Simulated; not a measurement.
# MnCl2, B3LYP: a self-consistent calculation at fixed positions

Program: an electronic-structure code (development build), plane waves with its own PAW datasets. The cell is a known structure type with other elements put in, then strained and with its atoms displaced. It was generated, and needn't be a real material.

## Input

Lengths are in Å, energies in eV and positions fractional. Keys for the starting density, mixing and convergence are left out.

```yaml
crystal:
  lattice:
    - [3.759464, -0.011731, 0.011875]
    - [-1.889891, 3.288948, -0.015975]
    - [0.025686, -2.207179, 6.110954]
  atoms:
    - { symbol: Mn, position: [0.036863, 0.030484, 0.989637], spin: 4.5 }
    - { symbol: Cl, position: [0.330065, 0.496966, 0.757418] }
    - { symbol: Cl, position: [0.74855, 0.484993, 0.242252] }
kpoints:
  mp_grid: { grid: [3, 4, 2], shift: [0, 0, 0] }
magnetization:
  spin_polarized: true
scf:
  occupations: { method: fermi_dirac }
hamiltonian:
  pseudopotentials: { kind: paw }
  xc: b3lyp
basis:
  ecutwfc: 420
```

## Result

The hybrid ran on the mesh above. Its free energy and density were then corrected to a 6×6×3 mesh, by adding the change that a BLYP run showed between the two meshes.

- Free energy: -6078.8913 eV per cell, -2026.2971 eV per atom (its zero depends on the PAW datasets)
- Valence electrons: 29
- k-points at the start of the run: 14
- Spin: collinear
- Total spin moment of the cell: about 5.0 μB

Electrons near each atom are the smooth valence density's integral over a sphere (radii in Å: Mn 1.40, Cl 1.28). The spheres may overlap, only waves up to 11 Å⁻¹ are summed, and the values aren't ionic charges. The spin moments are the program's own, from other spheres that don't overlap.

| Atom | Electrons | Spin moment, μB |
|---|---|---|
| Mn 1 | 13.73 | 4.47 |
| Cl 2 | 6.25 | 0.09 |
| Cl 3 | 6.22 | 0.09 |

Long-wave Fourier components of the smooth valence density, as the integral over the cell of the density times exp(-iG·r), in electrons:

| h k l | d, Å | Re | Im |
|---|---|---|---|
| 0 0 1 | 6.104 | 13.8 | 0.83 |
| 0 1 -1 | 3.235 | 10.2 | -2.72 |
| 1 -1 0 | 3.216 | 12.2 | -0.92 |
| 1 0 0 | 3.205 | 8.42 | -1.96 |
| 1 -1 1 | 3.089 | 3.71 | 2.39 |
| 0 1 0 | 3.084 | 2.93 | -2.43 |
| 1 0 -1 | 3.064 | 3.03 | -1.29 |
| 0 0 2 | 3.052 | 3.16 | 1.35 |
| 0 1 -2 | 2.676 | 15.0 | -2.73 |
| 1 0 1 | 2.655 | 14.8 | -2.92 |
| 1 -1 -1 | 2.651 | 15.0 | -2.72 |
| 1 -1 2 | 2.450 | 7.44 | 1.33 |
| 0 1 1 | 2.437 | 8.40 | -1.19 |
| 1 0 -2 | 2.430 | 9.06 | -3.34 |

This state isn't known to be the ground state. The atoms' spin moments are those before the correction to the finer mesh.
